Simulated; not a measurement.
# Ge6ZrCo6, PBE: a self-consistent calculation at fixed positions

Program: an electronic-structure code (development build), plane waves with its own PAW datasets. The cell is disordered. It was generated, and needn't be a real material.

## Input

Lengths are in Å, energies in eV and positions fractional. Keys for the starting density, mixing and convergence are left out.

```yaml
crystal:
  lattice:
    - [5.358385, 1.015497, -0.728623]
    - [-1.933795, 5.72339, -1.123197]
    - [-0.112203, 0.31261, 6.013468]
  atoms:
    - { symbol: Ge, position: [0.777564, 0.774721, 0.334325] }
    - { symbol: Ge, position: [0.364645, 0.738958, 0.411101] }
    - { symbol: Ge, position: [0.941131, 0.130412, 0.56173] }
    - { symbol: Ge, position: [0.531819, 0.101208, 0.36625] }
    - { symbol: Zr, position: [0.979117, 0.782303, 0.783128] }
    - { symbol: Co, position: [0.705678, 0.265144, 0.075128] }
    - { symbol: Co, position: [0.551683, 0.990301, 0.743469] }
    - { symbol: Co, position: [0.239108, 0.453115, 0.623346] }
    - { symbol: Co, position: [0.255557, 0.220564, 0.929486] }
    - { symbol: Co, position: [0.098295, 0.015261, 0.216801] }
    - { symbol: Co, position: [0.670017, 0.384581, 0.695715] }
    - { symbol: Ge, position: [0.0408, 0.553956, 0.139149] }
    - { symbol: Ge, position: [0.457199, 0.656505, 0.996993] }
kpoints:
  mp_grid: { grid: [4, 3, 3], shift: [0.5, 0.5, 0.0] }
magnetization:
  spin_polarized: false
scf:
  occupations: { method: fermi_dirac }
  lower_state_search: "off"
hamiltonian:
  pseudopotentials: { kind: paw }
  xc: pbe
basis:
  ecutwfc: 420
```

## Result

- Free energy: -60704.0705 eV per cell, -4669.5439 eV per atom (its zero depends on the PAW datasets)
- Energy extrapolated to zero smearing: -60703.7874 eV per cell
- Valence electrons: 198
- k-points at the start of the run: 18
- Spin: not polarised

Electrons near each atom are the smooth valence density's integral over a sphere (radii in Å: Ge 1.40, Zr 1.40, Co 1.39). The spheres may overlap, only waves up to 11 Å⁻¹ are summed, and the values aren't ionic charges.

| Atom | Electrons |
|---|---|
| Ge 1 | 13.47 |
| Ge 2 | 13.47 |
| Ge 3 | 13.44 |
| Ge 4 | 13.46 |
| Zr 5 | 10.08 |
| Co 6 | 16.64 |
| Co 7 | 16.77 |
| Co 8 | 16.72 |
| Co 9 | 16.58 |
| Co 10 | 16.76 |
| Co 11 | 16.72 |
| Ge 12 | 13.26 |
| Ge 13 | 13.05 |

Long-wave Fourier components of the smooth valence density, as its integral over the cell times exp(-iG·r), in electrons:

| h k l | d, Å | Re | Im |
|---|---|---|---|
| 0 1 0 | 6.042 | 8.85 | -14.1 |
| 0 0 1 | 5.899 | -0.05 | 3.83 |
| 1 0 0 | 5.401 | -10.3 | -1.87 |
| 0 1 -1 | 4.567 | -27.7 | 3.79 |
| 1 0 -1 | 4.337 | 1.51 | 10.8 |
| 1 -1 0 | 4.317 | -7.98 | 5.48 |
| 0 1 1 | 3.942 | 8.95 | -22.1 |
| 1 1 0 | 3.788 | 5.78 | 9.99 |
| 1 0 1 | 3.704 | 1.21 | -20.1 |
| 1 1 -1 | 3.527 | 7.90 | -2.08 |
| 1 -1 -1 | 3.519 | 10.4 | -18.3 |
| 1 -1 1 | 3.449 | -4.02 | -17.5 |
| 0 2 0 | 3.021 | -5.35 | -13.4 |
| 0 0 2 | 2.949 | -10.3 | -13.9 |

This state isn't known to be the ground state.
